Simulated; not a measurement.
# Dy2Pb6, PBE: a self-consistent calculation at fixed positions

Program: an electronic-structure code (development build), plane waves with its own PAW datasets. The cell is disordered. It was generated, and needn't be a real material.

## Input

Lengths are in Å, energies in eV and positions fractional. Keys for the starting density, mixing and convergence are left out.

```yaml
crystal:
  lattice:
    - [6.458306, 0.133901, 0.281419]
    - [1.162111, 5.571366, 0.801588]
    - [0.661902, 0.263947, 6.904589]
  atoms:
    - { symbol: Dy, position: [0.976511, 0.775139, 0.946376] }
    - { symbol: Dy, position: [0.501299, 0.563994, 0.073826] }
    - { symbol: Pb, position: [0.360135, 0.825626, 0.465172] }
    - { symbol: Pb, position: [0.209749, 0.360008, 0.447266] }
    - { symbol: Pb, position: [0.88538, 0.908892, 0.437442] }
    - { symbol: Pb, position: [0.859729, 0.345774, 0.754206] }
    - { symbol: Pb, position: [0.529243, 0.05818, 0.746727] }
    - { symbol: Pb, position: [0.183272, 0.191569, 0.068726] }
kpoints:
  mp_grid: { grid: [3, 3, 3], shift: [0.0, 0.5, 0.0] }
magnetization:
  spin_polarized: false
scf:
  occupations: { method: fermi_dirac }
  lower_state_search: "off"
hamiltonian:
  pseudopotentials: { kind: paw }
  xc: pbe
basis:
  ecutwfc: 420
```

## Result

- Free energy: -92641.4951 eV per cell, -11580.1869 eV per atom (its zero depends on the PAW datasets)
- Energy extrapolated to zero smearing: -92640.6755 eV per cell
- Valence electrons: 124
- k-points at the start of the run: 14
- Spin: not polarised

Electrons near each atom are the smooth valence density's integral over a sphere (radii in Å: Dy 1.40, Pb 1.40). The spheres may overlap, only waves up to 11 Å⁻¹ are summed, and the values aren't ionic charges.

| Atom | Electrons |
|---|---|
| Dy 1 | 17.89 |
| Dy 2 | 17.90 |
| Pb 3 | 12.12 |
| Pb 4 | 12.16 |
| Pb 5 | 12.04 |
| Pb 6 | 12.17 |
| Pb 7 | 12.16 |
| Pb 8 | 12.16 |

Long-wave Fourier components of the smooth valence density, as its integral over the cell times exp(-iG·r), in electrons:

| h k l | d, Å | Re | Im |
|---|---|---|---|
| 0 0 1 | 6.774 | 9.39 | 5.93 |
| 1 0 0 | 6.264 | 4.85 | -9.58 |
| 0 1 0 | 5.515 | 2.83 | 6.88 |
| 1 0 1 | 4.846 | -15.9 | 9.50 |
| 0 1 1 | 4.682 | -6.73 | 12.1 |
| 1 1 0 | 4.643 | -1.17 | 2.42 |
| 1 0 -1 | 4.387 | 18.4 | 0.24 |
| 1 1 1 | 4.286 | 5.46 | -9.71 |
| 0 1 -1 | 3.962 | -19.8 | -2.11 |
| 1 -1 0 | 3.771 | 14.4 | 2.18 |
| 1 1 -1 | 3.494 | 11.3 | 6.15 |
| 0 0 2 | 3.387 | 27.7 | 6.03 |
| 1 -1 -1 | 3.376 | 7.62 | 10.9 |
| 1 -1 1 | 3.219 | 28.3 | -42.0 |

This state isn't known to be the ground state.
